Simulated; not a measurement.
# I4C2H4, a composed functional: a self-consistent calculation at fixed positions

Program: an electronic-structure code (development build), plane waves with its own PAW datasets. The cell is a known structure type with other elements put in, at an estimated volume, with no exact symmetry. It was generated, and needn't be a real material.

## Input

Lengths are in Å, energies in eV and positions fractional. Keys for the starting density, mixing and convergence are left out.

```yaml
crystal:
  lattice:
    - [-0.01450217, -6.41764131, 2.32869272]
    - [3.6092845, 0.01174853, 2.33846739]
    - [-3.61194651, 0.00402241, 7.0195182]
  atoms:
    - { symbol: I, position: [0.727057, 0.709064, 0.689985] }
    - { symbol: I, position: [0.727504, 0.199488, 0.197538] }
    - { symbol: I, position: [0.274373, 0.051442, 0.056727] }
    - { symbol: I, position: [0.271702, 0.548191, 0.55841] }
    - { symbol: C, position: [0.994617, 0.489555, 0.505666] }
    - { symbol: C, position: [0.004873, 0.001886, 0.996687] }
    - { symbol: H, position: [0.002606, 0.607266, 0.370541] }
    - { symbol: H, position: [0.007774, 0.099703, 0.883391] }
    - { symbol: H, position: [0.000948, 0.25747, 0.495733] }
    - { symbol: H, position: [0.998447, 0.772995, 0.984938] }
kpoints:
  mp_grid: { grid: [3, 4, 3], shift: [0.5, 0.5, 0.5] }
magnetization:
  spin_polarized: false
scf:
  occupations: { method: fermi_dirac }
  lower_state_search: "off"
hamiltonian:
  pseudopotentials: { kind: paw }
  xc: { exchange: r2scan, correlation: pbesol }
basis:
  ecutwfc: 500
```

## Result

- Free energy: -30719.3213 eV per cell, -3071.9321 eV per atom (its zero depends on the PAW datasets)
- Energy extrapolated to zero smearing: -30719.3213 eV per cell
- Valence electrons: 80
- k-points at the start of the run: 18
- Spin: not polarised

Electrons near each atom are the smooth valence density's integral over a sphere (radii in Å: I 1.40, C 1.06, H 0.66). The spheres may overlap, only waves up to 11 Å⁻¹ are summed, and the values aren't ionic charges.

| Atom | Electrons |
|---|---|
| I 1 | 15.15 |
| I 2 | 15.10 |
| I 3 | 15.16 |
| I 4 | 15.14 |
| C 5 | 4.30 |
| C 6 | 4.46 |
| H 7 | 0.84 |
| H 8 | 1.09 |
| H 9 | 1.00 |
| H 10 | 0.99 |

Long-wave Fourier components of the smooth valence density, as its integral over the cell times exp(-iG·r), in electrons:

| h k l | d, Å | Re | Im |
|---|---|---|---|
| 0 0 1 | 7.513 | -0.57 | 0.10 |
| 1 0 0 | 6.421 | 1.95 | -0.04 |
| 1 0 1 | 5.787 | 0.34 | -0.62 |
| 1 0 -1 | 4.300 | -0.44 | -1.02 |
| 0 1 0 | 4.225 | 0.75 | -0.24 |
| 1 1 0 | 3.820 | -0.57 | 0.42 |
| 0 1 1 | 3.760 | 6.52 | -27.3 |
| 0 0 2 | 3.756 | 6.78 | -29.6 |
| 1 0 2 | 3.755 | 6.75 | -29.5 |
| 1 1 1 | 3.749 | 6.44 | -31.3 |
| 0 1 -1 | 3.610 | 51.9 | -0.21 |
| 2 0 1 | 3.324 | 0.72 | 0.36 |
| 1 -1 0 | 3.297 | 0.29 | 0.71 |
| 2 0 0 | 3.211 | -33.7 | 0.05 |

This state isn't known to be the ground state.
